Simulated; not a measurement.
# Eu6P2S8, PBE: a self-consistent calculation at fixed positions

Program: an electronic-structure code (development build), plane waves with its own PAW datasets. The cell is a known structure type with other elements put in, then strained and with its atoms displaced. It was generated, and needn't be a real material.

## Input

Lengths are in Å, energies in eV and positions fractional. Keys for the starting density, mixing and convergence are left out.

```yaml
crystal:
  lattice:
    - [7.29281, -0.115194, -0.030741]
    - [-0.115194, 7.303863, -0.027042]
    - [-0.031291, -0.027526, 7.54234]
  atoms:
    - { symbol: Eu, position: [0.986576, 0.52954, 0.395276] }
    - { symbol: Eu, position: [0.49197, 0.977123, 0.572582] }
    - { symbol: Eu, position: [0.476152, 0.954837, 0.102276] }
    - { symbol: Eu, position: [0.99887, 0.542705, 0.950154] }
    - { symbol: Eu, position: [0.964721, 0.995025, 0.973037] }
    - { symbol: Eu, position: [0.513428, 0.496086, 0.466534] }
    - { symbol: P, position: [0.989066, 0.993633, 0.496265] }
    - { symbol: P, position: [0.493124, 0.511256, 0.990452] }
    - { symbol: S, position: [0.324299, 0.335968, 0.173511] }
    - { symbol: S, position: [0.348388, 0.692283, 0.833983] }
    - { symbol: S, position: [0.679589, 0.64318, 0.176226] }
    - { symbol: S, position: [0.668297, 0.326344, 0.852423] }
    - { symbol: S, position: [0.816601, 0.156709, 0.345408] }
    - { symbol: S, position: [0.848293, 0.799786, 0.66637] }
    - { symbol: S, position: [0.168939, 0.874874, 0.313675] }
    - { symbol: S, position: [0.125198, 0.19248, 0.681682] }
kpoints:
  mp_grid: { grid: [3, 3, 3], shift: [0.0, 0.0, 0.5] }
magnetization:
  spin_polarized: false
scf:
  occupations: { method: fermi_dirac }
  lower_state_search: "off"
hamiltonian:
  pseudopotentials: { kind: paw }
  xc: pbe
basis:
  ecutwfc: 420
```

## Result

- Free energy: -61300.5015 eV per cell, -3831.2813 eV per atom (its zero depends on the PAW datasets)
- Energy extrapolated to zero smearing: -61297.9267 eV per cell
- Valence electrons: 160
- k-points at the start of the run: 14
- Spin: not polarised

Electrons near each atom are the smooth valence density's integral over a sphere (radii in Å: Eu 1.40, P 1.39, S 1.32). The spheres may overlap, only waves up to 11 Å⁻¹ are summed, and the values aren't ionic charges.

| Atom | Electrons |
|---|---|
| Eu 1 | 14.80 |
| Eu 2 | 14.74 |
| Eu 3 | 14.81 |
| Eu 4 | 14.80 |
| Eu 5 | 14.78 |
| Eu 6 | 14.80 |
| P 7 | 5.16 |
| P 8 | 5.12 |
| S 9 | 5.34 |
| S 10 | 5.48 |
| S 11 | 5.52 |
| S 12 | 5.36 |
| S 13 | 5.43 |
| S 14 | 5.44 |
| S 15 | 5.49 |
| S 16 | 5.33 |

Long-wave Fourier components of the smooth valence density, as its integral over the cell times exp(-iG·r), in electrons:

| h k l | d, Å | Re | Im |
|---|---|---|---|
| 0 0 1 | 7.542 | 1.85 | -7.97 |
| 0 1 0 | 7.301 | -0.13 | 13.0 |
| 1 0 0 | 7.290 | 1.03 | 4.18 |
| 0 1 -1 | 5.266 | 6.62 | -2.69 |
| 1 0 -1 | 5.264 | 14.8 | -5.24 |
| 1 -1 0 | 5.242 | -10.5 | -3.50 |
| 0 1 1 | 5.226 | 8.60 | 9.88 |
| 1 0 1 | 5.219 | 12.9 | 2.73 |
| 1 1 0 | 5.079 | -9.77 | -2.87 |
| 1 -1 -1 | 4.306 | 1.81 | -1.45 |
| 1 -1 1 | 4.303 | -4.63 | 6.30 |
| 1 1 -1 | 4.235 | 3.06 | -1.46 |
| 1 1 1 | 4.191 | -1.51 | 7.41 |
| 0 0 2 | 3.771 | 33.5 | 7.71 |

This state isn't known to be the ground state.
